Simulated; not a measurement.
# BiRbH6, PBE: a self-consistent calculation at fixed positions

Program: an electronic-structure code (development build), plane waves with its own PAW datasets. The cell is a known structure type with other elements put in, at an estimated volume. It was generated, and needn't be a real material.

## Input

Lengths are in Å, energies in eV and positions fractional. Keys for the starting density, mixing and convergence are left out.

```yaml
crystal:
  lattice:
    - [3.602376, 2.07983, 2.456707]
    - [-3.602376, 2.07983, 2.456707]
    - [0.0, -4.15967, 2.456707]
  atoms:
    - { symbol: Bi, position: [0.0, 0.0, 0.0] }
    - { symbol: Rb, position: [0.5, 0.5, 0.5] }
    - { symbol: H, position: [0.716, 0.789, 0.103] }
    - { symbol: H, position: [0.103, 0.716, 0.789] }
    - { symbol: H, position: [0.789, 0.103, 0.716] }
    - { symbol: H, position: [0.284, 0.211, 0.897] }
    - { symbol: H, position: [0.897, 0.284, 0.211] }
    - { symbol: H, position: [0.211, 0.897, 0.284] }
kpoints:
  mp_grid: { grid: [4, 4, 4], shift: [0.5, 0.5, 0.5] }
magnetization:
  spin_polarized: false
scf:
  occupations: { method: fermi_dirac }
  lower_state_search: "off"
hamiltonian:
  pseudopotentials: { kind: paw }
  xc: pbe
basis:
  ecutwfc: 420
```

## Result

- Free energy: -15754.6638 eV per cell, -1969.3330 eV per atom (its zero depends on the PAW datasets)
- Energy extrapolated to zero smearing: -15754.6632 eV per cell
- Valence electrons: 30
- k-points at the start of the run: 12
- Spin: not polarised

Electrons near each atom are the smooth valence density's integral over a sphere (radii in Å: Bi 1.40, Rb 1.40, H 0.66). The spheres may overlap, only waves up to 11 Å⁻¹ are summed, and the values aren't ionic charges.

| Atom | Electrons |
|---|---|
| Bi 1 | 13.30 |
| Rb 2 | 7.47 |
| H 3 | 0.70 |
| H 4 | 0.70 |
| H 5 | 0.70 |
| H 6 | 0.70 |
| H 7 | 0.70 |
| H 8 | 0.70 |

Long-wave Fourier components of the smooth valence density, as its integral over the cell times exp(-iG·r), in electrons:

| h k l | d, Å | Re | Im |
|---|---|---|---|
| 0 1 0 | 4.762 | 6.36 | 0.00 |
| 0 0 1 | 4.762 | 6.36 | 0.00 |
| 1 0 0 | 4.762 | 6.36 | 0.00 |
| 1 -1 0 | 3.602 | 13.9 | 0.00 |
| 0 1 -1 | 3.602 | 13.9 | 0.00 |
| 1 0 -1 | 3.602 | 13.9 | 0.00 |
| 0 1 1 | 3.173 | 13.1 | 0.00 |
| 1 0 1 | 3.173 | 13.1 | 0.00 |
| 1 1 0 | 3.173 | 13.1 | 0.00 |
| 1 1 -1 | 2.873 | 4.48 | 0.00 |
| 1 -1 1 | 2.873 | 4.48 | 0.00 |
| 1 -1 -1 | 2.873 | 4.48 | 0.00 |
| 1 1 1 | 2.457 | 0.15 | 0.00 |
| 0 2 0 | 2.381 | 6.93 | 0.00 |

This state isn't known to be the ground state.
